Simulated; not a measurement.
# Ag12B4O12F, a composed functional: a self-consistent calculation at fixed positions

Program: an electronic-structure code (development build), plane waves with its own PAW datasets. The cell is a crystal's, with a point defect. It was generated, and needn't be a real material.

## Input

Lengths are in Å, energies in eV and positions fractional. Keys for the starting density, mixing and convergence are left out.

```yaml
crystal:
  lattice:
    - [4.593712, 8.65565, 3.448976]
    - [-0.100167, 0.019324, 6.995335]
    - [5.261743, -3.251604, 2.250508]
  atoms:
    - { symbol: Ag, position: [0.251762, 0.12196, 0.753935] }
    - { symbol: Ag, position: [0.249197, 0.623775, 0.750889] }
    - { symbol: Ag, position: [0.748966, 0.381633, 0.247175] }
    - { symbol: Ag, position: [0.747139, 0.878076, 0.252951] }
    - { symbol: Ag, position: [0.246397, 0.124665, 0.249149] }
    - { symbol: Ag, position: [0.251958, 0.620876, 0.257861] }
    - { symbol: Ag, position: [0.749732, 0.378607, 0.752639] }
    - { symbol: Ag, position: [0.747198, 0.872531, 0.751097] }
    - { symbol: Ag, position: [0.499992, 0.245152, 0.000632] }
    - { symbol: Ag, position: [0.50244, 0.752373, 0.998123] }
    - { symbol: Ag, position: [0.996208, 0.997502, 0.500792] }
    - { symbol: Ag, position: [0.997174, 0.50245, 0.493847] }
    - { symbol: B, position: [0.999007, 0.99981, 0.994587] }
    - { symbol: B, position: [0.997068, 0.500477, 0.999358] }
    - { symbol: B, position: [0.499148, 0.249912, 0.497516] }
    - { symbol: B, position: [0.49417, 0.752538, 0.501916] }
    - { symbol: O, position: [0.429154, 0.351967, 0.29936] }
    - { symbol: O, position: [0.430208, 0.849037, 0.289381] }
    - { symbol: O, position: [0.926283, 0.101152, 0.80067] }
    - { symbol: O, position: [0.932683, 0.602267, 0.798159] }
    - { symbol: O, position: [0.432408, 0.222499, 0.704827] }
    - { symbol: O, position: [0.432531, 0.711932, 0.705419] }
    - { symbol: O, position: [0.928147, 0.470129, 0.201989] }
    - { symbol: O, position: [0.928366, 0.968802, 0.205515] }
    - { symbol: O, position: [0.137601, 0.433916, 0.004363] }
    - { symbol: O, position: [0.140664, 0.922046, 0.004935] }
    - { symbol: O, position: [0.639372, 0.184537, 0.492764] }
    - { symbol: O, position: [0.638714, 0.679675, 0.498771] }
    - { symbol: F, position: [0.008748, 0.739855, 0.03717] }
kpoints:
  mp_grid: { grid: [2, 3, 3], shift: [0.5, 0.5, 0.0] }
magnetization:
  spin_polarized: false
scf:
  occupations: { method: fermi_dirac, width: 0.0324 }
  lower_state_search: "off"
hamiltonian:
  pseudopotentials: { kind: paw }
  xc: { exchange: r2scan, correlation: pbesol }
basis:
  ecutwfc: 500
```

## Result

- Free energy: -99619.2483 eV per cell, -3435.1465 eV per atom (its zero depends on the PAW datasets)
- Energy extrapolated to zero smearing: -99619.2258 eV per cell
- Valence electrons: 319
- k-points at the start of the run: 9
- Spin: not polarised

Electrons near each atom are the smooth valence density's integral over a sphere (radii in Å: Ag 1.40, B 1.15, O 0.95, F 0.96). The spheres may overlap, only waves up to 11 Å⁻¹ are summed, and the values aren't ionic charges.

| Atom | Electrons |
|---|---|
| Ag 1 | 17.88 |
| Ag 2 | 17.89 |
| Ag 3 | 17.91 |
| Ag 4 | 17.90 |
| Ag 5 | 17.91 |
| Ag 6 | 17.94 |
| Ag 7 | 17.93 |
| Ag 8 | 17.90 |
| Ag 9 | 17.87 |
| Ag 10 | 17.88 |
| Ag 11 | 17.86 |
| Ag 12 | 17.86 |
| B 13 | 4.98 |
| B 14 | 5.08 |
| B 15 | 4.90 |
| B 16 | 4.67 |
| O 17 | 5.85 |
| O 18 | 5.80 |
| O 19 | 5.86 |
| O 20 | 5.85 |
| O 21 | 5.76 |
| O 22 | 5.79 |
| O 23 | 5.78 |
| O 24 | 5.73 |
| O 25 | 5.83 |
| O 26 | 5.82 |
| O 27 | 5.83 |
| O 28 | 5.80 |
| F 29 | 6.81 |

Long-wave Fourier components of the smooth valence density, as the integral over the cell of the density times exp(-iG·r), in electrons:

| h k l | d, Å | Re | Im |
|---|---|---|---|
| 1 0 0 | 9.797 | 6.06 | 0.92 |
| 1 1 0 | 6.280 | -1.36 | 6.89 |
| 0 1 0 | 6.240 | -1.27 | 8.15 |
| 0 0 1 | 6.205 | 7.13 | -2.58 |
| 1 0 -1 | 5.387 | -24.8 | -9.29 |
| 0 1 1 | 5.374 | 1.51 | 5.82 |
| 1 1 1 | 5.253 | -0.08 | 4.80 |
| 1 0 1 | 5.108 | -24.9 | -13.9 |
| 2 0 0 | 4.898 | -25.8 | 10.9 |
| 2 1 0 | 4.669 | 2.19 | 5.85 |
| 1 -1 0 | 4.620 | -0.75 | -6.80 |
| 1 -1 -1 | 4.309 | -1.06 | -7.30 |
| 2 1 1 | 4.128 | 1.99 | 8.55 |
| 2 0 -1 | 3.960 | 6.92 | -0.67 |

This state isn't known to be the ground state.
